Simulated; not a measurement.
# BRh3Dy, PBE: a self-consistent calculation at fixed positions

Program: an electronic-structure code (development build), plane waves with its own PAW datasets. The cell is strained, with displaced atoms. It was generated, and needn't be a real material.

## Input

Lengths are in Å, energies in eV and positions fractional. Keys for the starting density, mixing and convergence are left out.

```yaml
crystal:
  lattice:
    - [4.100412, -0.026363, 0.001703]
    - [-0.026363, 4.181255, -0.003701]
    - [0.001703, -0.003701, 4.083536]
  atoms:
    - { symbol: B, position: [0.539448, 0.470011, 0.452605] }
    - { symbol: Rh, position: [0.968398, 0.48117, 0.481092] }
    - { symbol: Rh, position: [0.487492, 0.920628, 0.487376] }
    - { symbol: Rh, position: [0.452826, 0.464315, 0.987445] }
    - { symbol: Dy, position: [0.973121, 0.05664, 0.023506] }
kpoints:
  mp_grid: { grid: [5, 4, 5], shift: [0.0, 0.0, 0.0] }
magnetization:
  spin_polarized: true
scf:
  occupations: { method: fermi_dirac }
hamiltonian:
  pseudopotentials: { kind: paw }
  xc: pbe
basis:
  ecutwfc: 420
```

## Result

- Free energy: -29971.5991 eV per cell, -5994.3198 eV per atom (its zero depends on the PAW datasets)
- Energy extrapolated to zero smearing: -29971.4631 eV per cell
- Valence electrons: 74
- k-points at the start of the run: 51
- Spin: collinear
- Total spin moment of the cell: about 5.2 μB

Electrons near each atom are the smooth valence density's integral over a sphere (radii in Å: B 1.15, Rh 1.40, Dy 1.40). The spheres may overlap, only waves up to 11 Å⁻¹ are summed, and the values aren't ionic charges. The spin moments are the program's own, from other spheres that don't overlap.

| Atom | Electrons | Spin moment, μB |
|---|---|---|
| B 1 | 4.10 | 0.00 |
| Rh 2 | 16.82 | 0.06 |
| Rh 3 | 16.61 | 0.07 |
| Rh 4 | 16.68 | 0.07 |
| Dy 5 | 18.10 | 4.86 |

Long-wave Fourier components of the smooth valence density, as its integral over the cell times exp(-iG·r), in electrons:

| h k l | d, Å | Re | Im |
|---|---|---|---|
| 0 1 0 | 4.181 | -2.09 | -3.87 |
| 1 0 0 | 4.100 | 0.24 | 0.80 |
| 0 0 1 | 4.083 | 0.08 | -4.40 |
| 1 -1 0 | 2.946 | 2.28 | 9.86 |
| 0 1 -1 | 2.924 | 3.90 | -8.58 |
| 0 1 1 | 2.919 | 3.34 | -11.7 |
| 1 1 0 | 2.909 | 3.75 | -6.24 |
| 1 0 1 | 2.894 | 4.22 | -5.16 |
| 1 0 -1 | 2.892 | 2.55 | -0.05 |
| 1 -1 1 | 2.391 | 33.5 | 4.04 |
| 1 -1 -1 | 2.387 | 31.8 | 2.59 |
| 1 1 -1 | 2.370 | 32.7 | 9.32 |
| 1 1 1 | 2.369 | 30.0 | 9.95 |
| 0 2 0 | 2.091 | 24.5 | 5.15 |

This state isn't known to be the ground state. An open f shell has many self-consistent states, and a run often ends in a higher one.
